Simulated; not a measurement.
# Ti2Fe6NdBi2S4I, r2SCAN +U: a self-consistent calculation at fixed positions

Program: an electronic-structure code (development build), plane waves with its own PAW datasets. The cell is a stack of two films. It was generated, and needn't be a real material.

## Input

Lengths are in Å, energies in eV and positions fractional. Keys for the starting density, mixing and convergence are left out.

```yaml
crystal:
  lattice:
    - [4.647804, 0.024463, 0.009748]
    - [-0.023668, -4.456496, 0.013487]
    - [0.034369, -0.04915, 16.407819]
  atoms:
    - { symbol: Ti, position: [0.145141, 0.212855, 0.049793] }
    - { symbol: Ti, position: [0.728712, 0.766984, 0.20071] }
    - { symbol: Fe, position: [0.732919, 0.753497, 0.041915] }
    - { symbol: Fe, position: [0.140112, 0.226506, 0.20418] }
    - { symbol: Fe, position: [0.63031, 0.224853, 0.129094] }
    - { symbol: Fe, position: [0.644179, 0.243498, 0.280362] }
    - { symbol: Fe, position: [0.276099, 0.743238, 0.285801] }
    - { symbol: Fe, position: [0.293995, 0.717616, 0.132815] }
    - { symbol: Nd, position: [0.770978, 0.579341, 0.725911] }
    - { symbol: Bi, position: [0.330237, 0.007988, 0.548458] }
    - { symbol: Bi, position: [0.273628, 0.013902, 0.915965] }
    - { symbol: S, position: [0.803726, 0.054384, 0.607798] }
    - { symbol: S, position: [0.311452, 0.530141, 0.619187] }
    - { symbol: S, position: [0.804066, 0.021489, 0.828755] }
    - { symbol: S, position: [0.336098, 0.514722, 0.830402] }
    - { symbol: I, position: [0.81176, 0.481161, 0.404963] }
kpoints:
  mp_grid: { grid: [4, 4, 2], shift: [0.5, 0.5, 0.5] }
magnetization:
  spin_polarized: false
scf:
  occupations: { method: methfessel_paxton, width: 0.1064 }
hamiltonian:
  pseudopotentials: { kind: paw }
  xc: r2scan
  hubbard:
    projectors: all-electron-ortho-atomic
    sites:
      - { species: Fe, l: d, u_eff: 6.93 }
      - { species: Nd, l: f, u_eff: 2.21 }
      - { species: Ti, l: d, u_eff: 2.99 }
basis:
  ecutwfc: 500
```

## Result

- Free energy: -75197.8632 eV per cell, -4699.8665 eV per atom (its zero depends on the PAW datasets)
- Energy extrapolated to zero smearing: -75197.8602 eV per cell
- Valence electrons: 205
- k-points at the start of the run: 16
- Spin: not polarised

Electrons near each atom are the smooth valence density's integral over a sphere (radii in Å: Ti 1.40, Fe 1.40, Nd 1.40, Bi 1.40, S 1.32, I 1.40). The spheres may overlap, only waves up to 11 Å⁻¹ are summed, and the values aren't ionic charges.

| Atom | Electrons |
|---|---|
| Ti 1 | 10.96 |
| Ti 2 | 11.12 |
| Fe 3 | 15.20 |
| Fe 4 | 15.59 |
| Fe 5 | 15.88 |
| Fe 6 | 15.68 |
| Fe 7 | 15.30 |
| Fe 8 | 15.83 |
| Nd 9 | 11.52 |
| Bi 10 | 12.91 |
| Bi 11 | 12.92 |
| S 12 | 5.52 |
| S 13 | 5.53 |
| S 14 | 5.43 |
| S 15 | 5.40 |
| I 16 | 15.15 |

Eigenvalues of the Hubbard occupation matrices (for one spin):

- Ti 1 3d: 0.16 0.19 0.22 0.40 0.54
- Ti 2 3d: 0.12 0.22 0.35 0.40 0.42
- Fe 3 3d: 0.10 0.17 0.98 0.98 0.99
- Fe 4 3d: 0.14 0.25 0.97 0.97 0.98
- Fe 5 3d: 0.12 0.50 0.92 0.94 0.95
- Fe 6 3d: 0.06 0.44 0.95 0.97 0.98
- Fe 7 3d: 0.06 0.33 0.97 0.98 0.98
- Fe 8 3d: 0.13 0.43 0.94 0.95 0.96
- Nd 9 4f: 0.01 0.01 0.02 0.03 0.03 0.56 0.99

Long-wave Fourier components of the smooth valence density, as its integral over the cell times exp(-iG·r), in electrons:

| h k l | d, Å | Re | Im |
|---|---|---|---|
| 0 0 1 | 16.407 | 29.1 | -54.4 |
| 0 0 2 | 8.204 | -22.3 | -33.6 |
| 0 0 3 | 5.469 | -13.1 | 7.55 |
| 1 0 0 | 4.648 | -13.6 | 1.09 |
| 1 0 1 | 4.477 | -1.33 | -0.44 |
| 1 0 -1 | 4.467 | -2.34 | -13.7 |
| 0 1 0 | 4.456 | 4.87 | 0.78 |
| 0 1 1 | 4.307 | 6.18 | 7.55 |
| 0 1 -1 | 4.294 | 21.2 | -0.75 |
| 0 0 4 | 4.102 | -5.33 | -11.3 |
| 1 0 2 | 4.051 | -0.17 | 1.02 |
| 1 0 -2 | 4.036 | 7.75 | -14.0 |
| 0 1 2 | 3.926 | 17.3 | -5.97 |
| 0 1 -2 | 3.906 | 14.6 | 10.7 |

This state isn't known to be the ground state.
